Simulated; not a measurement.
# Ga12Zn2, PBE: a self-consistent calculation at fixed positions

Program: an electronic-structure code (development build), plane waves with its own PAW datasets. The cell is a known structure type with other elements put in, then strained and with its atoms displaced. It was generated, and needn't be a real material.

## Input

Lengths are in Å, energies in eV and positions fractional. Keys for the starting density, mixing and convergence are left out.

```yaml
crystal:
  lattice:
    - [5.828353, -0.067612, 0.099656]
    - [-0.067612, 5.751944, 0.052318]
    - [0.127748, 0.067066, 7.464632]
  atoms:
    - { symbol: Ga, position: [0.018114, 0.978681, 0.169238] }
    - { symbol: Ga, position: [0.001478, 0.002578, 0.848816] }
    - { symbol: Ga, position: [0.475116, 0.448688, 0.821592] }
    - { symbol: Ga, position: [0.537938, 0.485782, 0.162053] }
    - { symbol: Ga, position: [0.184334, 0.686541, 0.354627] }
    - { symbol: Ga, position: [0.27523, 0.176028, 0.33185] }
    - { symbol: Ga, position: [0.778213, 0.304925, 0.355679] }
    - { symbol: Ga, position: [0.649758, 0.809246, 0.356192] }
    - { symbol: Ga, position: [0.18889, 0.299925, 0.643264] }
    - { symbol: Ga, position: [0.299466, 0.800612, 0.638517] }
    - { symbol: Ga, position: [0.873245, 0.688751, 0.652393] }
    - { symbol: Ga, position: [0.692771, 0.163864, 0.680253] }
    - { symbol: Zn, position: [0.988779, 0.491414, 0.005997] }
    - { symbol: Zn, position: [0.489142, 0.984039, 0.016929] }
kpoints:
  mp_grid: { grid: [3, 3, 3], shift: [0.5, 0.0, 0.5] }
magnetization:
  spin_polarized: false
scf:
  occupations: { method: fermi_dirac }
  lower_state_search: "off"
hamiltonian:
  pseudopotentials: { kind: paw }
  xc: pbe
basis:
  ecutwfc: 420
```

## Result

- Free energy: -52031.2193 eV per cell, -3716.5157 eV per atom (its zero depends on the PAW datasets)
- Energy extrapolated to zero smearing: -52031.1458 eV per cell
- Valence electrons: 180
- k-points at the start of the run: 14
- Spin: not polarised

Electrons near each atom are the smooth valence density's integral over a sphere (radii in Å: Ga 1.40, Zn 1.40). The spheres may overlap, only waves up to 11 Å⁻¹ are summed, and the values aren't ionic charges.

| Atom | Electrons |
|---|---|
| Ga 1 | 12.31 |
| Ga 2 | 12.33 |
| Ga 3 | 12.19 |
| Ga 4 | 12.23 |
| Ga 5 | 12.15 |
| Ga 6 | 12.22 |
| Ga 7 | 12.07 |
| Ga 8 | 12.04 |
| Ga 9 | 12.18 |
| Ga 10 | 12.16 |
| Ga 11 | 12.03 |
| Ga 12 | 12.15 |
| Zn 13 | 10.95 |
| Zn 14 | 10.95 |

Long-wave Fourier components of the smooth valence density, as its integral over the cell times exp(-iG·r), in electrons:

| h k l | d, Å | Re | Im |
|---|---|---|---|
| 0 0 1 | 7.460 | -8.83 | -1.31 |
| 1 0 0 | 5.825 | 3.24 | -4.40 |
| 0 1 0 | 5.750 | 3.15 | -1.85 |
| 1 0 1 | 4.670 | 0.25 | 7.87 |
| 0 1 1 | 4.596 | 4.72 | -5.07 |
| 1 0 -1 | 4.516 | -1.76 | -0.90 |
| 0 1 -1 | 4.514 | -2.36 | -3.55 |
| 1 -1 0 | 4.142 | 6.38 | -7.74 |
| 1 1 0 | 4.044 | 12.4 | 2.20 |
| 0 0 2 | 3.730 | -27.3 | -1.85 |
| 1 -1 1 | 3.638 | 7.23 | -5.18 |
| 1 1 1 | 3.612 | -6.94 | -0.77 |
| 1 -1 -1 | 3.604 | 12.1 | -2.96 |
| 1 1 -1 | 3.501 | 19.1 | -1.42 |

This state isn't known to be the ground state.
